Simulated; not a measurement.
# Cu2S4, PBE0: a self-consistent calculation at fixed positions

Program: an electronic-structure code (development build), plane waves with its own PAW datasets. The cell is a known structure type with other elements put in, at an estimated volume. It was generated, and needn't be a real material.

## Input

Lengths are in Å, energies in eV and positions fractional. Keys for the starting density, mixing and convergence are left out.

```yaml
crystal:
  lattice:
    - [1.5693292, 2.71815418, 0.0]
    - [-1.5693292, 2.71815418, 0.0]
    - [0.0, 0.0, 12.20600648]
  atoms:
    - { symbol: Cu, position: [0.3333, 0.3334, 0.25] }
    - { symbol: Cu, position: [0.6666, 0.6667, 0.75] }
    - { symbol: S, position: [0.3333, 0.3334, 0.623] }
    - { symbol: S, position: [0.6666, 0.6667, 0.123] }
    - { symbol: S, position: [0.3333, 0.3334, 0.877] }
    - { symbol: S, position: [0.6667, 0.6667, 0.377] }
kpoints:
  mp_grid: { grid: [4, 4, 1], shift: [0, 0, 0] }
magnetization:
  spin_polarized: false
scf:
  occupations: { method: fermi_dirac }
hamiltonian:
  pseudopotentials: { kind: paw }
  xc: pbe0
total_charge: 2
basis:
  ecutwfc: 420
```

## Result

The hybrid ran on the mesh above. Its free energy and density were then corrected to a 7×7×2 mesh, by adding the change that a PBE run showed between the two meshes.

- Free energy: -16870.8081 eV per cell, -2811.8014 eV per atom (its zero depends on the PAW datasets)
- Valence electrons: 60
- k-points at the start of the run: 10
- Spin: not polarised

Electrons near each atom are the smooth valence density's integral over a sphere (radii in Å: Cu 1.40, S 1.32). The spheres may overlap, only waves up to 11 Å⁻¹ are summed, and the values aren't ionic charges.

| Atom | Electrons |
|---|---|
| Cu 1 | 18.66 |
| Cu 2 | 18.66 |
| S 3 | 4.80 |
| S 4 | 4.80 |
| S 5 | 4.80 |
| S 6 | 4.80 |

Long-wave Fourier components of the smooth valence density, as its integral over the cell times exp(-iG·r), in electrons:

| h k l | d, Å | Re | Im |
|---|---|---|---|
| 0 0 2 | 6.103 | -34.6 | 0.00 |
| 0 0 4 | 3.051 | 19.2 | 0.00 |
| 0 1 0 | 2.718 | -17.8 | 0.01 |
| 1 0 0 | 2.718 | -17.8 | 0.00 |
| 1 1 0 | 2.718 | -17.8 | 0.00 |
| 0 1 1 | 2.653 | -19.0 | 0.01 |
| 0 1 -1 | 2.653 | 19.0 | -0.01 |
| 1 0 1 | 2.653 | -19.0 | -0.01 |
| 1 0 -1 | 2.653 | 19.0 | 0.01 |
| 1 1 1 | 2.653 | 19.0 | 0.00 |
| 1 1 -1 | 2.653 | -19.0 | 0.00 |
| 0 1 2 | 2.483 | 13.1 | 0.00 |
| 0 1 -2 | 2.483 | 13.1 | 0.00 |
| 1 0 2 | 2.483 | 13.1 | 0.01 |

This state isn't known to be the ground state.
